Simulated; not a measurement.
# Dy4Ni8, r2SCAN: a self-consistent calculation at fixed positions

Program: an electronic-structure code (development build), plane waves with its own PAW datasets. The cell matches entry 1525323 of the Crystallography Open Database, at 1.029 times its volume per atom.

## Input

Lengths are in Å, energies in eV and positions fractional. Keys for the starting density, mixing and convergence are left out.

```yaml
crystal:
  lattice:
    - [3.603658, 3.603658, 7.20731599]
    - [7.20731599, 3.603658, 3.603658]
    - [3.603658, 7.20731599, 3.603658]
  atoms:
    - { symbol: Dy, position: [0.0, 0.0, 0.0], spin: 5.0 }
    - { symbol: Dy, position: [0.5, 0.5, 0.5], spin: 5.0 }
    - { symbol: Dy, position: [0.125, 0.125, 0.125], spin: 5.0 }
    - { symbol: Dy, position: [0.625, 0.625, 0.625], spin: 5.0 }
    - { symbol: Ni, position: [0.3125, 0.3125, 0.3125], spin: 2.0 }
    - { symbol: Ni, position: [0.8125, 0.8125, 0.8125], spin: 2.0 }
    - { symbol: Ni, position: [0.0625, 0.5625, 0.0625], spin: 2.0 }
    - { symbol: Ni, position: [0.5625, 0.0625, 0.5625], spin: 2.0 }
    - { symbol: Ni, position: [0.0625, 0.5625, 0.5625], spin: 2.0 }
    - { symbol: Ni, position: [0.5625, 0.0625, 0.0625], spin: 2.0 }
    - { symbol: Ni, position: [0.0625, 0.0625, 0.5625], spin: 2.0 }
    - { symbol: Ni, position: [0.5625, 0.5625, 0.0625], spin: 2.0 }
kpoints:
  mp_grid: { grid: [4, 4, 4], shift: [0.0, 0.0, 0.0] }
magnetization:
  spin_polarized: true
scf:
  occupations: { method: gaussian, width: 0.1514 }
hamiltonian:
  pseudopotentials: { kind: paw }
  xc: r2scan
basis:
  ecutwfc: 500
```

## Result

- Free energy: -89239.4132 eV per cell, -7436.6178 eV per atom (its zero depends on the PAW datasets)
- Energy extrapolated to zero smearing: -89239.3447 eV per cell
- Valence electrons: 224
- k-points at the start of the run: 36 (the crystal's symmetry wasn't imposed)
- Spin: collinear

Electrons near each atom are the smooth valence density's integral over a sphere (radii in Å: Dy 1.40, Ni 1.38). The spheres may overlap, only waves up to 11 Å⁻¹ are summed, and the values aren't ionic charges. The spin moments are the program's own, from other spheres that don't overlap.

| Atom | Electrons | Spin moment, μB |
|---|---|---|
| Dy 1 | 17.89 | 4.91 |
| Dy 2 | 17.89 | 4.91 |
| Dy 3 | 17.89 | 4.91 |
| Dy 4 | 17.89 | 4.90 |
| Ni 5 | 17.74 | -0.11 |
| Ni 6 | 17.74 | -0.09 |
| Ni 7 | 17.73 | -0.12 |
| Ni 8 | 17.73 | -0.12 |
| Ni 9 | 17.74 | -0.11 |
| Ni 10 | 17.74 | -0.11 |
| Ni 11 | 17.74 | -0.11 |
| Ni 12 | 17.74 | -0.11 |

Long-wave Fourier components of the smooth valence density, as its integral over the cell times exp(-iG·r), in electrons:

| h k l | d, Å | Re | Im |
|---|---|---|---|
| 2 2 2 | 4.161 | -13.3 | -13.3 |
| 0 1 1 | 4.161 | -13.4 | 13.4 |
| 1 0 1 | 4.161 | -13.3 | 13.3 |
| 1 1 0 | 4.161 | -13.4 | 13.3 |
| 3 3 2 | 2.548 | 43.9 | 0.00 |
| 2 3 3 | 2.548 | 43.9 | 0.00 |
| 3 2 3 | 2.548 | 44.0 | 0.00 |
| 0 1 -1 | 2.548 | 43.9 | 0.00 |
| 1 -1 0 | 2.548 | 43.9 | 0.00 |
| 1 0 -1 | 2.548 | 43.9 | 0.00 |
| 2 1 0 | 2.437 | -0.02 | -0.01 |
| 1 -1 -1 | 2.198 | 0.02 | 0.00 |
| 3 4 3 | 2.173 | 50.5 | -50.5 |
| 4 3 3 | 2.173 | 50.5 | -50.5 |

This state isn't known to be the ground state. An open f shell has many self-consistent states, and a run often ends in a higher one.
